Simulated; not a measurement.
# Ti2O6Th, a composed functional: a self-consistent calculation at fixed positions

Program: an electronic-structure code (development build), plane waves with its own PAW datasets. The cell matches entry 2310475 of the Crystallography Open Database, at 1.048 times its volume per atom.

## Input

Lengths are in Å, energies in eV and positions fractional. Keys for the starting density, mixing and convergence are left out.

```yaml
crystal:
  lattice:
    - [0.0, 3.884301, 0.0]
    - [4.988442, -1.942151, 0.0]
    - [-1.541003, 1.942151, -6.260521]
  atoms:
    - { symbol: Ti, position: [0.822, 0.2495, 0.6055] }
    - { symbol: Ti, position: [0.178, 0.7505, 0.3945] }
    - { symbol: O, position: [0.298, 0.185, 0.589] }
    - { symbol: O, position: [0.702, 0.815, 0.411] }
    - { symbol: Th, position: [0.0, 0.0, 0.0] }
    - { symbol: O, position: [0.974, 0.634, 0.686] }
    - { symbol: O, position: [0.026, 0.366, 0.314] }
    - { symbol: O, position: [0.66, 0.203, 0.883] }
    - { symbol: O, position: [0.34, 0.797, 0.117] }
kpoints:
  mp_grid: { grid: [5, 4, 3], shift: [0.0, 0.5, 0.0] }
magnetization:
  spin_polarized: false
scf:
  occupations: { method: fermi_dirac }
  lower_state_search: "off"
hamiltonian:
  pseudopotentials: { kind: paw }
  xc: { exchange: r2scan, correlation: pbesol }
basis:
  ecutwfc: 500
```

## Result

- Free energy: -21712.6879 eV per cell, -2412.5209 eV per atom (its zero depends on the PAW datasets)
- Energy extrapolated to zero smearing: -21712.6879 eV per cell
- Valence electrons: 72
- k-points at the start of the run: 30
- Spin: not polarised

Electrons near each atom are the smooth valence density's integral over a sphere (radii in Å: Ti 1.40, O 0.95, Th 1.40). The spheres may overlap, only waves up to 11 Å⁻¹ are summed, and the values aren't ionic charges.

| Atom | Electrons |
|---|---|
| Ti 1 | 11.83 |
| Ti 2 | 11.83 |
| O 3 | 5.76 |
| O 4 | 5.76 |
| Th 5 | 8.45 |
| O 6 | 5.79 |
| O 7 | 5.79 |
| O 8 | 5.80 |
| O 9 | 5.80 |

Long-wave Fourier components of the smooth valence density, as its integral over the cell times exp(-iG·r), in electrons:

| h k l | d, Å | Re | Im |
|---|---|---|---|
| 0 0 1 | 6.261 | -13.1 | 0.00 |
| 0 1 0 | 4.844 | 7.49 | 0.00 |
| 0 1 -1 | 4.370 | -7.62 | 0.00 |
| 1 -1 1 | 3.550 | 13.5 | 0.00 |
| 1 0 0 | 3.550 | 13.5 | 0.00 |
| 0 1 1 | 3.452 | 20.2 | 0.00 |
| 1 0 1 | 3.385 | -16.4 | 0.00 |
| 1 -1 0 | 3.385 | -16.4 | 0.00 |
| 0 0 2 | 3.130 | 6.16 | 0.00 |
| 0 1 -2 | 2.973 | 17.4 | 0.00 |
| 1 0 -1 | 2.857 | 3.52 | 0.00 |
| 1 -1 2 | 2.857 | 3.52 | 0.00 |
| 1 -1 -1 | 2.616 | -4.97 | 0.00 |
| 1 0 2 | 2.616 | -4.97 | 0.00 |

This state isn't known to be the ground state.
